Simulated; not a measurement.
# TiO2, B3LYP5: a self-consistent calculation at fixed positions

Program: an electronic-structure code (development build), plane waves with its own PAW datasets. The cell is a known structure type with other elements put in, then strained and with its atoms displaced. It was generated, and needn't be a real material.

## Input

Lengths are in Å, energies in eV and positions fractional. Keys for the starting density, mixing and convergence are left out.

```yaml
crystal:
  lattice:
    - [0.002025, 2.423136, 2.446668]
    - [2.403661, -0.012881, 2.461573]
    - [2.415538, 2.449919, -0.024758]
  atoms:
    - { symbol: Ti, position: [0.019705, 0.957568, 0.984202] }
    - { symbol: O, position: [0.270189, 0.19357, 0.298649] }
    - { symbol: O, position: [0.788477, 0.836346, 0.615409] }
kpoints:
  mp_grid: { grid: [4, 4, 4], shift: [0, 0, 0] }
magnetization:
  spin_polarized: false
scf:
  occupations: { method: methfessel_paxton, width: 0.1008 }
hamiltonian:
  pseudopotentials: { kind: paw }
  xc: b3lyp5
basis:
  ecutwfc: 420
```

## Result

The hybrid ran on the mesh above. Its free energy and density were then corrected to a 6×6×6 mesh, by adding the change that a BLYP run showed between the two meshes.

- Free energy: -3641.9140 eV per cell, -1213.9713 eV per atom (its zero depends on the PAW datasets)
- Valence electrons: 24
- k-points at the start of the run: 36
- Spin: not polarised

Electrons near each atom are the smooth valence density's integral over a sphere (radii in Å: Ti 1.40, O 0.95). The spheres may overlap, only waves up to 11 Å⁻¹ are summed, and the values aren't ionic charges.

| Atom | Electrons |
|---|---|
| Ti 1 | 11.57 |
| O 2 | 5.79 |
| O 3 | 5.83 |

Long-wave Fourier components of the smooth valence density, as its integral over the cell times exp(-iG·r), in electrons:

| h k l | d, Å | Re | Im |
|---|---|---|---|
| 0 0 1 | 2.841 | 2.17 | -0.60 |
| 0 1 0 | 2.822 | 10.3 | 1.43 |
| 1 1 1 | 2.803 | 7.14 | 1.61 |
| 1 0 0 | 2.800 | 7.17 | -0.93 |
| 1 1 0 | 2.466 | -0.66 | 2.79 |
| 1 0 1 | 2.443 | -0.79 | -0.74 |
| 0 1 1 | 2.409 | -2.00 | 0.78 |
| 0 1 -1 | 1.750 | 6.32 | -0.28 |
| 1 0 -1 | 1.727 | 7.20 | -2.57 |
| 2 1 1 | 1.722 | 8.59 | -0.47 |
| 1 1 2 | 1.720 | 7.26 | 2.28 |
| 1 2 1 | 1.720 | 7.85 | 1.44 |
| 1 -1 0 | 1.710 | 7.96 | -1.87 |
| 1 1 -1 | 1.492 | 5.58 | -1.51 |

This state isn't known to be the ground state.
